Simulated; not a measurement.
# TlClO4, a composed functional: a self-consistent calculation at fixed positions

Program: an electronic-structure code (development build), plane waves with its own PAW datasets. The cell is a slab in vacuum. It was generated, and needn't be a real material.

## Input

Lengths are in Å, energies in eV and positions fractional. Keys for the starting density, mixing and convergence are left out.

```yaml
crystal:
  lattice:
    - [5.414829, 0.0, 0.0]
    - [-2.665525, 4.679965, 0.0]
    - [0.0, 0.0, 19.82224754]
  atoms:
    - { symbol: Tl, position: [0.293438, 0.736769, 0.54511484] }
    - { symbol: Cl, position: [0.905634, 0.045866, 0.42881111] }
    - { symbol: O, position: [0.277938, 0.2366, 0.45094395] }
    - { symbol: O, position: [0.76085, 0.231151, 0.45579046] }
    - { symbol: O, position: [0.578086, 0.367627, 0.57118889] }
    - { symbol: O, position: [0.762674, 0.704804, 0.46304253] }
kpoints:
  mp_grid: { grid: [4, 4, 1], shift: [0.0, 0.5, 0.0] }
magnetization:
  spin_polarized: false
scf:
  occupations: { method: methfessel_paxton, width: 0.0293 }
  lower_state_search: "off"
hamiltonian:
  pseudopotentials: { kind: paw }
  xc: { exchange: { b88: 0.46, slater: 0.54 }, correlation: vwn5 }
efield:
  axis: 3
  dipole_correction: true
  amplitude: 0.28
basis:
  ecutwfc: 420
```

## Result

- Free energy: -14664.2008 eV per cell, -2444.0335 eV per atom (its zero depends on the PAW datasets)
- Energy extrapolated to zero smearing: -14664.2008 eV per cell
- Valence electrons: 44
- k-points at the start of the run: 8
- Spin: not polarised

Electrons near each atom are the smooth valence density's integral over a sphere (radii in Å: Tl 1.40, Cl 1.28, O 0.95). The spheres may overlap, only waves up to 11 Å⁻¹ are summed, and the values aren't ionic charges.

| Atom | Electrons |
|---|---|
| Tl 1 | 11.02 |
| Cl 2 | 6.87 |
| O 3 | 5.38 |
| O 4 | 5.54 |
| O 5 | 5.15 |
| O 6 | 5.43 |

Long-wave Fourier components of the smooth valence density, as its integral over the cell times exp(-iG·r), in electrons:

| h k l | d, Å | Re | Im |
|---|---|---|---|
| 0 0 1 | 19.822 | -41.0 | -1.68 |
| 0 0 2 | 9.911 | 32.9 | 3.13 |
| 0 0 3 | 6.607 | -21.5 | -4.23 |
| 0 0 4 | 4.956 | 9.28 | 4.93 |
| 1 0 0 | 4.705 | -3.45 | 1.31 |
| 0 1 0 | 4.680 | -0.20 | -1.28 |
| 1 -1 0 | 4.669 | 0.34 | -0.43 |
| 1 0 1 | 4.578 | 6.92 | -5.43 |
| 1 0 -1 | 4.578 | -0.44 | 3.26 |
| 0 1 1 | 4.555 | -3.09 | -2.85 |
| 0 1 -1 | 4.555 | 3.69 | 4.53 |
| 1 -1 1 | 4.544 | 2.19 | -4.11 |
| 1 -1 -1 | 4.544 | -2.40 | 4.85 |
| 1 0 2 | 4.250 | -9.46 | 8.11 |

This state isn't known to be the ground state.
